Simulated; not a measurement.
# CaAu2Ge2, PBEsol: a self-consistent calculation at fixed positions

Program: an electronic-structure code (development build), plane waves with its own PAW datasets. The cell is strained, with displaced atoms. It was generated, and needn't be a real material.

## Input

Lengths are in Å, energies in eV and positions fractional. Keys for the starting density, mixing and convergence are left out.

```yaml
crystal:
  lattice:
    - [0.034244, 4.358305, 0.007937]
    - [4.581788, 0.034244, 0.002394]
    - [2.305252, 2.187111, -5.339145]
  atoms:
    - { symbol: Ca, position: [0.996809, 0.993569, 0.005423] }
    - { symbol: Au, position: [0.735171, 0.259028, 0.503014] }
    - { symbol: Au, position: [0.249344, 0.741707, 0.502292] }
    - { symbol: Ge, position: [0.37825, 0.379059, 0.234708] }
    - { symbol: Ge, position: [0.622967, 0.614271, 0.759964] }
kpoints:
  mp_grid: { grid: [5, 4, 4], shift: [0.0, 0.0, 0.0] }
magnetization:
  spin_polarized: false
scf:
  occupations: { method: fermi_dirac, width: 0.0568 }
  lower_state_search: "off"
hamiltonian:
  pseudopotentials: { kind: paw }
  xc: pbesol
basis:
  ecutwfc: 420
```

## Result

- Free energy: -36317.1127 eV per cell, -7263.4225 eV per atom (its zero depends on the PAW datasets)
- Energy extrapolated to zero smearing: -36317.0971 eV per cell
- Valence electrons: 76
- k-points at the start of the run: 42
- Spin: not polarised

Electrons near each atom are the smooth valence density's integral over a sphere (radii in Å: Ca 1.40, Au 1.40, Ge 1.40). The spheres may overlap, only waves up to 11 Å⁻¹ are summed, and the values aren't ionic charges.

| Atom | Electrons |
|---|---|
| Ca 1 | 8.31 |
| Au 2 | 17.91 |
| Au 3 | 17.92 |
| Ge 4 | 13.00 |
| Ge 5 | 13.04 |

Long-wave Fourier components of the smooth valence density, as its integral over the cell times exp(-iG·r), in electrons:

| h k l | d, Å | Re | Im |
|---|---|---|---|
| 0 0 1 | 5.344 | -22.5 | 0.30 |
| 0 1 0 | 4.212 | -11.3 | -0.06 |
| 0 1 1 | 4.209 | -7.84 | -0.61 |
| 1 0 0 | 4.040 | -10.4 | 0.13 |
| 1 0 1 | 4.030 | -8.65 | -0.28 |
| 1 1 1 | 3.182 | 1.13 | 0.10 |
| 1 -1 0 | 3.134 | 1.32 | -1.85 |
| 0 1 -1 | 2.814 | 17.7 | 0.46 |
| 0 1 2 | 2.811 | 15.5 | 0.52 |
| 1 0 -1 | 2.763 | 17.8 | 0.11 |
| 1 0 2 | 2.754 | 15.2 | 0.06 |
| 1 1 0 | 2.738 | 27.7 | 1.32 |
| 1 1 2 | 2.730 | 28.2 | 0.33 |
| 1 -1 -1 | 2.705 | 27.0 | 1.46 |

This state isn't known to be the ground state.
